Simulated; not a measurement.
# CK2O6, a composed functional: a self-consistent calculation at fixed positions

Program: an electronic-structure code (development build), plane waves with its own PAW datasets. The cell is a known structure type with other elements put in, at an estimated volume. It was generated, and needn't be a real material.

## Input

Lengths are in Å, energies in eV and positions fractional. Keys for the starting density, mixing and convergence are left out.

```yaml
crystal:
  lattice:
    - [0.0, 3.714806, 3.714806]
    - [3.714806, 0.0, 3.714806]
    - [3.714806, 3.714806, 0.0]
  atoms:
    - { symbol: C, position: [0.0, 0.0, 0.0] }
    - { symbol: K, position: [0.25, 0.25, 0.25] }
    - { symbol: K, position: [0.75, 0.75, 0.75] }
    - { symbol: O, position: [0.7905, 0.2095, 0.2095] }
    - { symbol: O, position: [0.2095, 0.7905, 0.2095] }
    - { symbol: O, position: [0.2095, 0.7905, 0.7905] }
    - { symbol: O, position: [0.7905, 0.2095, 0.7905] }
    - { symbol: O, position: [0.2095, 0.2095, 0.7905] }
    - { symbol: O, position: [0.7905, 0.7905, 0.2095] }
kpoints:
  mp_grid: { grid: [3, 3, 3], shift: [0, 0, 0] }
magnetization:
  spin_polarized: false
scf:
  occupations: { method: methfessel_paxton, width: 0.0197 }
hamiltonian:
  pseudopotentials: { kind: paw }
  xc: { preset: r2scan0, exx: 0.309 }
basis:
  ecutwfc: 500
```

## Result

The hybrid ran on the mesh above. Its free energy and density were then corrected to a 4×4×4 mesh, by adding the change that an r2SCAN run showed between the two meshes.

- Free energy: -6721.8489 eV per cell, -746.8721 eV per atom (its zero depends on the PAW datasets)
- Valence electrons: 58
- k-points at the start of the run: 4
- Spin: not polarised

Electrons near each atom are the smooth valence density's integral over a sphere (radii in Å: C 1.06, K 1.40, O 0.95). The spheres may overlap, only waves up to 11 Å⁻¹ are summed, and the values aren't ionic charges.

| Atom | Electrons |
|---|---|
| C 1 | 4.81 |
| K 2 | 7.99 |
| K 3 | 7.99 |
| O 4 | 5.50 |
| O 5 | 5.50 |
| O 6 | 5.50 |
| O 7 | 5.50 |
| O 8 | 5.50 |
| O 9 | 5.50 |

Long-wave Fourier components of the smooth valence density, as its integral over the cell times exp(-iG·r), in electrons:

| h k l | d, Å | Re | Im |
|---|---|---|---|
| 1 1 1 | 4.290 | 10.4 | 0.00 |
| 0 0 1 | 4.290 | 10.4 | 0.00 |
| 0 1 0 | 4.290 | 10.4 | 0.00 |
| 1 0 0 | 4.290 | 10.4 | 0.00 |
| 0 1 1 | 3.715 | 1.43 | 0.00 |
| 1 0 1 | 3.715 | 1.43 | 0.00 |
| 1 1 0 | 3.715 | 1.43 | 0.00 |
| 1 1 2 | 2.627 | 4.63 | 0.00 |
| 1 2 1 | 2.627 | 4.63 | 0.00 |
| 1 -1 0 | 2.627 | 4.63 | 0.00 |
| 2 1 1 | 2.627 | 4.63 | 0.00 |
| 0 1 -1 | 2.627 | 4.63 | 0.00 |
| 1 0 -1 | 2.627 | 4.63 | 0.00 |
| 2 2 2 | 2.145 | -22.3 | 0.00 |

This state isn't known to be the ground state.
